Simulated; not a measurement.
# AgMgGe, a composed functional: a self-consistent calculation at fixed positions

Program: an electronic-structure code (development build), plane waves with its own PAW datasets. The cell is a known structure type with other elements put in, then strained and with its atoms displaced. It was generated, and needn't be a real material.

## Input

Lengths are in Å, energies in eV and positions fractional. Keys for the starting density, mixing and convergence are left out.

```yaml
crystal:
  lattice:
    - [-0.07445, 3.061536, 3.157393]
    - [3.116159, -0.134388, 3.217332]
    - [3.063662, 3.068978, -0.081891]
  atoms:
    - { symbol: Ag, position: [0.275828, 0.209658, 0.242971] }
    - { symbol: Mg, position: [0.414402, 0.589455, 0.50815] }
    - { symbol: Ge, position: [0.981395, 0.051902, 0.025093] }
kpoints:
  mp_grid: { grid: [5, 5, 5], shift: [0.5, 0.5, 0.0] }
magnetization:
  spin_polarized: false
scf:
  occupations: { method: fermi_dirac }
  lower_state_search: "off"
hamiltonian:
  pseudopotentials: { kind: paw }
  xc:
    exchange: { pbe: { weight: 1.0, kappa: 0.785, mu: 0.2772 } }
    correlation: pbe
basis:
  ecutwfc: 420
```

## Result

- Free energy: -13885.5723 eV per cell, -4628.5241 eV per atom (its zero depends on the PAW datasets)
- Energy extrapolated to zero smearing: -13885.5521 eV per cell
- Valence electrons: 43
- k-points at the start of the run: 63
- Spin: not polarised

Electrons near each atom are the smooth valence density's integral over a sphere (radii in Å: Ag 1.40, Mg 1.40, Ge 1.40). The spheres may overlap, only waves up to 11 Å⁻¹ are summed, and the values aren't ionic charges.

| Atom | Electrons |
|---|---|
| Ag 1 | 18.33 |
| Mg 2 | 9.02 |
| Ge 3 | 12.89 |

Long-wave Fourier components of the smooth valence density, as its integral over the cell times exp(-iG·r), in electrons:

| h k l | d, Å | Re | Im |
|---|---|---|---|
| 0 1 0 | 3.746 | 7.40 | -13.3 |
| 0 0 1 | 3.661 | 3.56 | -15.5 |
| 1 0 0 | 3.654 | 1.73 | -16.8 |
| 1 1 1 | 3.538 | 0.37 | 10.7 |
| 1 1 0 | 3.226 | 3.91 | -3.48 |
| 1 0 1 | 3.128 | 3.30 | 4.52 |
| 0 1 1 | 3.125 | 2.21 | -12.5 |
| 0 1 -1 | 2.298 | 23.0 | -2.33 |
| 1 -1 0 | 2.257 | 18.8 | 5.00 |
| 1 0 -1 | 2.254 | 22.3 | 3.62 |
| 1 2 1 | 2.235 | 19.8 | -5.05 |
| 2 1 1 | 2.197 | 22.4 | 0.56 |
| 1 1 2 | 2.167 | 21.7 | -2.97 |
| 1 2 0 | 1.962 | -1.29 | 7.05 |

This state isn't known to be the ground state.
